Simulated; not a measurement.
# Pt2S4H6, r2SCAN: a self-consistent calculation at fixed positions

Program: an electronic-structure code (development build), plane waves with its own PAW datasets. The cell is a known structure type with other elements put in, then strained and with its atoms displaced. It was generated, and needn't be a real material.

## Input

Lengths are in Å, energies in eV and positions fractional. Keys for the starting density, mixing and convergence are left out.

```yaml
crystal:
  lattice:
    - [-0.000329, 3.416153, 0.012158]
    - [6.445752, -1.708691, -0.051527]
    - [2.842877, -0.023504, -6.628845]
  atoms:
    - { symbol: Pt, position: [0.135325, 0.271395, 0.955475] }
    - { symbol: Pt, position: [0.870037, 0.729788, 0.039468] }
    - { symbol: S, position: [0.207055, 0.383302, 0.316772] }
    - { symbol: S, position: [0.813321, 0.611249, 0.681912] }
    - { symbol: H, position: [0.58795, 0.18664, 0.35581] }
    - { symbol: H, position: [0.402036, 0.803728, 0.646984] }
    - { symbol: H, position: [0.685745, 0.378414, 0.575478] }
    - { symbol: H, position: [0.305512, 0.622356, 0.424811] }
    - { symbol: H, position: [0.06219, 0.121087, 0.602613] }
    - { symbol: H, position: [0.935645, 0.88407, 0.399908] }
    - { symbol: S, position: [0.513895, 0.043283, 0.768391] }
    - { symbol: S, position: [0.474897, 0.95931, 0.226805] }
kpoints:
  mp_grid: { grid: [6, 3, 3], shift: [0.0, 0.5, 0.0] }
magnetization:
  spin_polarized: false
scf:
  occupations: { method: fermi_dirac, width: 0.1224 }
  lower_state_search: "off"
hamiltonian:
  pseudopotentials: { kind: paw }
  xc: r2scan
basis:
  ecutwfc: 500
```

## Result

- Free energy: -28781.4101 eV per cell, -2398.4508 eV per atom (its zero depends on the PAW datasets)
- Energy extrapolated to zero smearing: -28781.2998 eV per cell
- Valence electrons: 66
- k-points at the start of the run: 28
- Spin: not polarised

Electrons near each atom are the smooth valence density's integral over a sphere (radii in Å: Pt 1.40, S 1.32, H 0.66). The spheres may overlap, only waves up to 11 Å⁻¹ are summed, and the values aren't ionic charges.

| Atom | Electrons |
|---|---|
| Pt 1 | 16.61 |
| Pt 2 | 16.60 |
| S 3 | 5.05 |
| S 4 | 5.07 |
| H 5 | 0.47 |
| H 6 | 0.47 |
| H 7 | 0.47 |
| H 8 | 0.46 |
| H 9 | 0.49 |
| H 10 | 0.48 |
| S 11 | 5.10 |
| S 12 | 5.09 |

Long-wave Fourier components of the smooth valence density, as its integral over the cell times exp(-iG·r), in electrons:

| h k l | d, Å | Re | Im |
|---|---|---|---|
| 0 0 1 | 6.609 | 24.1 | 0.51 |
| 0 1 0 | 5.906 | -1.43 | -0.18 |
| 0 1 1 | 5.676 | 4.66 | -0.01 |
| 0 1 -1 | 3.724 | -4.75 | 0.33 |
| 0 1 2 | 3.553 | 9.61 | 0.35 |
| 0 0 2 | 3.304 | 11.5 | 0.45 |
| 1 0 0 | 3.284 | 11.6 | -0.63 |
| 1 -1 0 | 3.279 | 11.3 | -0.62 |
| 0 2 1 | 3.219 | -14.9 | -0.04 |
| 1 -1 -1 | 3.086 | 12.0 | -0.12 |
| 1 0 1 | 3.072 | 12.6 | 0.26 |
| 0 2 0 | 2.953 | -16.5 | 0.06 |
| 0 2 2 | 2.838 | -26.0 | -0.61 |
| 1 0 -1 | 2.825 | 12.4 | -0.51 |

This state isn't known to be the ground state.
